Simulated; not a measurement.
# C2OGeSnNH11, a composed functional: a self-consistent calculation at fixed positions

Program: an electronic-structure code (development build), plane waves with its own PAW datasets. The system is an isolated atom, molecule or cluster in a periodic box.

## Input

Lengths are in Å, energies in eV and positions fractional. Keys for the starting density, mixing and convergence are left out.

```yaml
crystal:
  lattice:
    - [14.362108, 0.0, 0.0]
    - [0.0, 11.740587, 0.0]
    - [0.0, 0.0, 13.573754]
  atoms:
    - { symbol: C, position: [0.335050767, 0.48967496, 0.379357433] }
    - { symbol: O, position: [0.426104619, 0.46456253, 0.410423764] }
    - { symbol: C, position: [0.484639923, 0.563906914, 0.384109857] }
    - { symbol: Ge, position: [0.605762483, 0.537991736, 0.428273947] }
    - { symbol: Sn, position: [0.612511757, 0.524357059, 0.619689763] }
    - { symbol: "N", position: [0.504486438, 0.417080289, 0.666531441] }
    - { symbol: H, position: [0.283637582, 0.424829837, 0.401342994] }
    - { symbol: H, position: [0.329760636, 0.49974187, 0.30011104] }
    - { symbol: H, position: [0.304123961, 0.563305376, 0.412275039] }
    - { symbol: H, position: [0.456178656, 0.639382599, 0.41764769] }
    - { symbol: H, position: [0.482134196, 0.57241855, 0.304330667] }
    - { symbol: H, position: [0.641265878, 0.424035381, 0.384982732] }
    - { symbol: H, position: [0.668819954, 0.632122787, 0.397560356] }
    - { symbol: H, position: [0.716362418, 0.464825017, 0.654053481] }
    - { symbol: H, position: [0.600487679, 0.653029835, 0.668410399] }
    - { symbol: H, position: [0.468135057, 0.392820994, 0.606954647] }
    - { symbol: H, position: [0.532130369, 0.346970165, 0.69988896] }
kpoints:
  mp_grid: { grid: [1, 1, 1], shift: [0.0, 0.0, 0.0] }
magnetization:
  spin_polarized: false
scf:
  occupations: { method: fixed }
  lower_state_search: "off"
hamiltonian:
  pseudopotentials: { kind: paw }
  xc: { exchange: r2scan, correlation: pbesol }
basis:
  ecutwfc: 500
```

## Result

- Free energy: -11993.2565 eV per cell, -705.4857 eV per atom (its zero depends on the PAW datasets)
- Valence electrons: 58
- k-points at the start of the run: 1
- Spin: not polarised

Electrons near each atom are the smooth valence density's integral over a sphere (radii in Å: C 1.06, O 0.95, Ge 1.40, Sn 1.40, N 1.02, H 0.66). The spheres may overlap, only waves up to 11 Å⁻¹ are summed, and the values aren't ionic charges.

| Atom | Electrons |
|---|---|
| C 1 | 4.84 |
| O 2 | 5.95 |
| C 3 | 4.59 |
| Ge 4 | 13.70 |
| Sn 5 | 12.55 |
| N 6 | 5.30 |
| H 7 | 0.88 |
| H 8 | 0.90 |
| H 9 | 0.93 |
| H 10 | 0.91 |
| H 11 | 0.90 |
| H 12 | 0.69 |
| H 13 | 0.73 |
| H 14 | 0.67 |
| H 15 | 0.70 |
| H 16 | 0.99 |
| H 17 | 0.96 |

Long-wave Fourier components of the smooth valence density, as its integral over the cell times exp(-iG·r), in electrons:

| h k l | d, Å | Re | Im |
|---|---|---|---|
| 1 0 0 | 14.362 | -44.2 | 11.1 |
| 0 0 1 | 13.574 | -42.1 | -2.23 |
| 0 1 0 | 11.741 | -52.4 | 3.24 |
| 1 0 1 | 9.865 | 23.4 | -8.23 |
| 1 0 -1 | 9.865 | 40.4 | -9.42 |
| 1 1 0 | 9.090 | 35.5 | -12.2 |
| 1 -1 0 | 9.090 | 43.9 | -7.82 |
| 0 1 1 | 8.880 | 41.9 | -0.65 |
| 0 1 -1 | 8.880 | 34.8 | -6.06 |
| 1 1 1 | 7.553 | -21.2 | 9.62 |
| 1 1 -1 | 7.553 | -30.0 | 11.5 |
| 1 -1 1 | 7.553 | -20.8 | 4.15 |
| 1 -1 -1 | 7.553 | -43.9 | 7.13 |
| 2 0 0 | 7.181 | 15.1 | -17.1 |

This state isn't known to be the ground state.
